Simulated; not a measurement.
# Si15C16, r2SCAN: a self-consistent calculation at fixed positions

Program: an electronic-structure code (development build), plane waves with its own PAW datasets. The cell is a crystal's, with a point defect. It was generated, and needn't be a real material. It carries a charge of -2 e.

## Input

Lengths are in Å, energies in eV and positions fractional. Keys for the starting density, mixing and convergence are left out.

```yaml
crystal:
  lattice:
    - [-4.34910927, 4.34910927, 4.34910927]
    - [4.34910927, -4.34910927, 4.34910927]
    - [4.34910927, 4.34910927, -4.34910927]
  atoms:
    - { symbol: Si, position: [0.0, 0.25, 0.75] }
    - { symbol: Si, position: [0.0, 0.5, 0.5] }
    - { symbol: Si, position: [0.0, 0.75, 0.25] }
    - { symbol: Si, position: [0.25, 0.0, 0.75] }
    - { symbol: Si, position: [0.25, 0.25, 0.5] }
    - { symbol: Si, position: [0.25, 0.5, 0.25] }
    - { symbol: Si, position: [0.25, 0.75, 0.0] }
    - { symbol: Si, position: [0.5, 0.0, 0.5] }
    - { symbol: Si, position: [0.5, 0.25, 0.25] }
    - { symbol: Si, position: [0.5, 0.5, 0.0] }
    - { symbol: Si, position: [0.5, 0.75, 0.75] }
    - { symbol: Si, position: [0.75, 0.0, 0.25] }
    - { symbol: Si, position: [0.75, 0.25, 0.0] }
    - { symbol: Si, position: [0.75, 0.5, 0.75] }
    - { symbol: Si, position: [0.75, 0.75, 0.5] }
    - { symbol: C, position: [0.25, 0.25, 0.25], spin: 0.5 }
    - { symbol: C, position: [0.25, 0.5, 0.0] }
    - { symbol: C, position: [0.25, 0.75, 0.75] }
    - { symbol: C, position: [0.25, 0.0, 0.5] }
    - { symbol: C, position: [0.5, 0.25, 0.0] }
    - { symbol: C, position: [0.5, 0.5, 0.75] }
    - { symbol: C, position: [0.5, 0.75, 0.5] }
    - { symbol: C, position: [0.5, 0.0, 0.25] }
    - { symbol: C, position: [0.75, 0.25, 0.75] }
    - { symbol: C, position: [0.75, 0.5, 0.5] }
    - { symbol: C, position: [0.75, 0.75, 0.25] }
    - { symbol: C, position: [0.75, 0.0, 0.0], spin: 0.5 }
    - { symbol: C, position: [0.0, 0.25, 0.5] }
    - { symbol: C, position: [0.0, 0.5, 0.25] }
    - { symbol: C, position: [0.0, 0.75, 0.0], spin: 0.5 }
    - { symbol: C, position: [0.0, 0.0, 0.75], spin: 0.5 }
kpoints:
  mp_grid: { grid: [3, 3, 3], shift: [0.5, 0.5, 0.5] }
magnetization:
  spin_polarized: true
scf:
  occupations: { method: fermi_dirac }
hamiltonian:
  pseudopotentials: { kind: paw }
  xc: r2scan
basis:
  ecutwfc: 500
total_charge: -2
```

## Result

- Free energy: -13594.2387 eV per cell, -438.5238 eV per atom (its zero depends on the PAW datasets)
- Energy extrapolated to zero smearing: -13594.1761 eV per cell
- Valence electrons: 126
- k-points at the start of the run: 4
- Spin: collinear
- Total spin moment of the cell: about 2.0 μB

Electrons near each atom are the smooth valence density's integral over a sphere (radii in Å: Si 1.40, C 1.06). The spheres may overlap, only waves up to 11 Å⁻¹ are summed, and the values aren't ionic charges. The spin moments are the program's own, from other spheres that don't overlap.

| Atom | Electrons | Spin moment, μB |
|---|---|---|
| Si 1 | 4.60 | 0.00 |
| Si 2 | 4.61 | 0.00 |
| Si 3 | 4.60 | 0.00 |
| Si 4 | 4.60 | 0.00 |
| Si 5 | 4.60 | 0.00 |
| Si 6 | 4.60 | 0.00 |
| Si 7 | 4.60 | 0.00 |
| Si 8 | 4.61 | 0.00 |
| Si 9 | 4.60 | 0.00 |
| Si 10 | 4.61 | 0.00 |
| Si 11 | 4.60 | 0.00 |
| Si 12 | 4.60 | 0.00 |
| Si 13 | 4.60 | 0.00 |
| Si 14 | 4.60 | 0.00 |
| Si 15 | 4.60 | 0.00 |
| C 16 | 4.03 | 0.26 |
| C 17 | 4.33 | 0.02 |
| C 18 | 4.33 | 0.02 |
| C 19 | 4.33 | 0.02 |
| C 20 | 4.33 | 0.02 |
| C 21 | 4.33 | 0.02 |
| C 22 | 4.33 | 0.02 |
| C 23 | 4.33 | 0.02 |
| C 24 | 4.33 | 0.02 |
| C 25 | 4.33 | 0.02 |
| C 26 | 4.33 | 0.02 |
| C 27 | 4.03 | 0.26 |
| C 28 | 4.33 | 0.02 |
| C 29 | 4.33 | 0.02 |
| C 30 | 4.03 | 0.26 |
| C 31 | 4.03 | 0.26 |

Long-wave Fourier components of the smooth valence density, as the integral over the cell of the density times exp(-iG·r), in electrons:

| h k l | d, Å | Re | Im |
|---|---|---|---|
| 0 0 1 | 6.151 | -2.71 | 0.00 |
| 0 1 0 | 6.151 | -2.71 | 0.00 |
| 0 1 -1 | 6.151 | -2.71 | 0.00 |
| 1 0 0 | 6.151 | -2.71 | 0.00 |
| 1 0 -1 | 6.151 | -2.71 | 0.00 |
| 1 -1 0 | 6.151 | -2.71 | 0.00 |
| 1 1 -1 | 4.349 | -2.04 | 0.00 |
| 1 -1 1 | 4.349 | -2.04 | 0.00 |
| 1 -1 -1 | 4.349 | -2.04 | 0.00 |
| 0 1 1 | 3.551 | -1.46 | 0.03 |
| 0 1 -2 | 3.551 | -1.46 | 0.03 |
| 0 2 -1 | 3.551 | -1.46 | -0.03 |
| 1 0 1 | 3.551 | -1.46 | 0.03 |
| 1 0 -2 | 3.551 | -1.46 | 0.03 |

This state isn't known to be the ground state.
